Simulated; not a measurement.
# Mn4O8, PBE: a self-consistent calculation at fixed positions

Program: an electronic-structure code (development build), plane waves with its own PAW datasets. The cell matches entry 1514102 of the Crystallography Open Database, at 1.015 times its volume per atom.

## Input

Lengths are in Å, energies in eV and positions fractional. Keys for the starting density, mixing and convergence are left out.

```yaml
crystal:
  lattice:
    - [9.314989, 0.0, 0.0]
    - [0.0, 2.879909, 0.0]
    - [0.0, 0.0, 4.554999]
  atoms:
    - { symbol: Mn, position: [0.136, 0.25, 0.022] }
    - { symbol: Mn, position: [0.364, 0.75, 0.522] }
    - { symbol: Mn, position: [0.636, 0.25, 0.478] }
    - { symbol: Mn, position: [0.864, 0.75, 0.978] }
    - { symbol: O, position: [0.275, 0.25, 0.333] }
    - { symbol: O, position: [0.225, 0.75, 0.833] }
    - { symbol: O, position: [0.775, 0.25, 0.167] }
    - { symbol: O, position: [0.725, 0.75, 0.667] }
    - { symbol: O, position: [0.967, 0.25, 0.789] }
    - { symbol: O, position: [0.533, 0.75, 0.289] }
    - { symbol: O, position: [0.467, 0.25, 0.711] }
    - { symbol: O, position: [0.033, 0.75, 0.211] }
kpoints:
  mp_grid: { grid: [2, 6, 4], shift: [0.5, 0.0, 0.0] }
magnetization:
  spin_polarized: false
scf:
  occupations: { method: fermi_dirac }
  lower_state_search: "off"
hamiltonian:
  pseudopotentials: { kind: paw }
  xc: pbe
basis:
  ecutwfc: 420
```

## Result

- Free energy: -20131.5468 eV per cell, -1677.6289 eV per atom (its zero depends on the PAW datasets)
- Energy extrapolated to zero smearing: -20131.2432 eV per cell
- Valence electrons: 108
- k-points at the start of the run: 12
- Spin: not polarised

Electrons near each atom are the smooth valence density's integral over a sphere (radii in Å: Mn 1.40, O 0.95). The spheres may overlap, only waves up to 11 Å⁻¹ are summed, and the values aren't ionic charges.

| Atom | Electrons |
|---|---|
| Mn 1 | 15.89 |
| Mn 2 | 15.89 |
| Mn 3 | 15.89 |
| Mn 4 | 15.89 |
| O 5 | 5.69 |
| O 6 | 5.69 |
| O 7 | 5.69 |
| O 8 | 5.69 |
| O 9 | 5.65 |
| O 10 | 5.65 |
| O 11 | 5.65 |
| O 12 | 5.65 |

Long-wave Fourier components of the smooth valence density, as its integral over the cell times exp(-iG·r), in electrons:

| h k l | d, Å | Re | Im |
|---|---|---|---|
| 2 0 0 | 4.657 | -7.48 | 0.00 |
| 1 0 1 | 4.092 | 37.3 | 0.00 |
| 1 0 -1 | 4.092 | 37.3 | 0.00 |
| 2 0 1 | 3.256 | -8.10 | 0.00 |
| 2 0 -1 | 3.256 | 8.10 | 0.00 |
| 3 0 1 | 2.566 | -31.1 | 0.00 |
| 3 0 -1 | 2.566 | -31.1 | 0.00 |
| 2 1 0 | 2.450 | -24.6 | 0.00 |
| 2 -1 0 | 2.450 | 24.6 | 0.00 |
| 0 1 1 | 2.434 | -3.38 | 0.00 |
| 0 1 -1 | 2.434 | 3.38 | 0.00 |
| 1 1 1 | 2.355 | -18.0 | 0.00 |
| 1 1 -1 | 2.355 | -18.0 | 0.00 |
| 1 -1 1 | 2.355 | 18.0 | 0.00 |

This state isn't known to be the ground state.
